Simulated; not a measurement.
# Cs2MoCl6Au, r2SCANh: a self-consistent calculation at fixed positions

Program: an electronic-structure code (development build), plane waves with its own PAW datasets. The cell is a known structure type with other elements put in, at an estimated volume. It was generated, and needn't be a real material.

## Input

Lengths are in Å, energies in eV and positions fractional. Keys for the starting density, mixing and convergence are left out.

```yaml
crystal:
  lattice:
    - [0.0, 5.193197, 5.193197]
    - [5.193197, 0.0, 5.193197]
    - [5.193197, 5.193197, 0.0]
  atoms:
    - { symbol: Cs, position: [0.75, 0.75, 0.75] }
    - { symbol: Cs, position: [0.25, 0.25, 0.25] }
    - { symbol: Mo, position: [0.5, 0.5, 0.5] }
    - { symbol: Cl, position: [0.26496, 0.73504, 0.73504] }
    - { symbol: Cl, position: [0.73504, 0.26496, 0.73504] }
    - { symbol: Cl, position: [0.73504, 0.26496, 0.26496] }
    - { symbol: Cl, position: [0.26496, 0.73504, 0.26496] }
    - { symbol: Cl, position: [0.73504, 0.73504, 0.26496] }
    - { symbol: Cl, position: [0.26496, 0.26496, 0.73504] }
    - { symbol: Au, position: [0.0, 0.0, 0.0] }
kpoints:
  mp_grid: { grid: [2, 2, 2], shift: [0, 0, 0] }
magnetization:
  spin_polarized: false
scf:
  occupations: { method: fermi_dirac, width: 0.0151 }
hamiltonian:
  pseudopotentials: { kind: paw }
  xc: r2scanh
basis:
  ecutwfc: 500
```

## Result

The hybrid ran on the mesh above. Its free energy and density were then corrected to a 3×3×3 mesh, by adding the change that an r2SCAN run showed between the two meshes.

- Free energy: -36014.2504 eV per cell, -3601.4250 eV per atom (its zero depends on the PAW datasets)
- Valence electrons: 93
- k-points at the start of the run: 3
- Spin: not polarised

Electrons near each atom are the smooth valence density's integral over a sphere (radii in Å: Cs 1.40, Mo 1.40, Cl 1.28, Au 1.40). The spheres may overlap, only waves up to 11 Å⁻¹ are summed, and the values aren't ionic charges.

| Atom | Electrons |
|---|---|
| Cs 1 | 6.68 |
| Cs 2 | 6.68 |
| Mo 3 | 12.50 |
| Cl 4 | 6.26 |
| Cl 5 | 6.26 |
| Cl 6 | 6.26 |
| Cl 7 | 6.26 |
| Cl 8 | 6.26 |
| Cl 9 | 6.26 |
| Au 10 | 17.53 |

Long-wave Fourier components of the smooth valence density, as its integral over the cell times exp(-iG·r), in electrons:

| h k l | d, Å | Re | Im |
|---|---|---|---|
| 0 0 1 | 5.997 | 1.51 | 0.00 |
| 0 1 0 | 5.997 | 1.51 | 0.00 |
| 1 0 0 | 5.997 | 1.51 | 0.00 |
| 1 1 1 | 5.997 | 1.51 | 0.00 |
| 0 1 1 | 5.193 | 26.4 | 0.00 |
| 1 0 1 | 5.193 | 26.4 | 0.00 |
| 1 1 0 | 5.193 | 26.4 | 0.00 |
| 0 1 -1 | 3.672 | 22.3 | 0.00 |
| 1 0 -1 | 3.672 | 22.3 | 0.00 |
| 1 1 2 | 3.672 | 22.3 | 0.00 |
| 1 2 1 | 3.672 | 22.3 | 0.00 |
| 1 -1 0 | 3.672 | 22.3 | 0.00 |
| 2 1 1 | 3.672 | 22.3 | 0.00 |
| 0 1 2 | 3.132 | 4.92 | 0.00 |

This state isn't known to be the ground state.
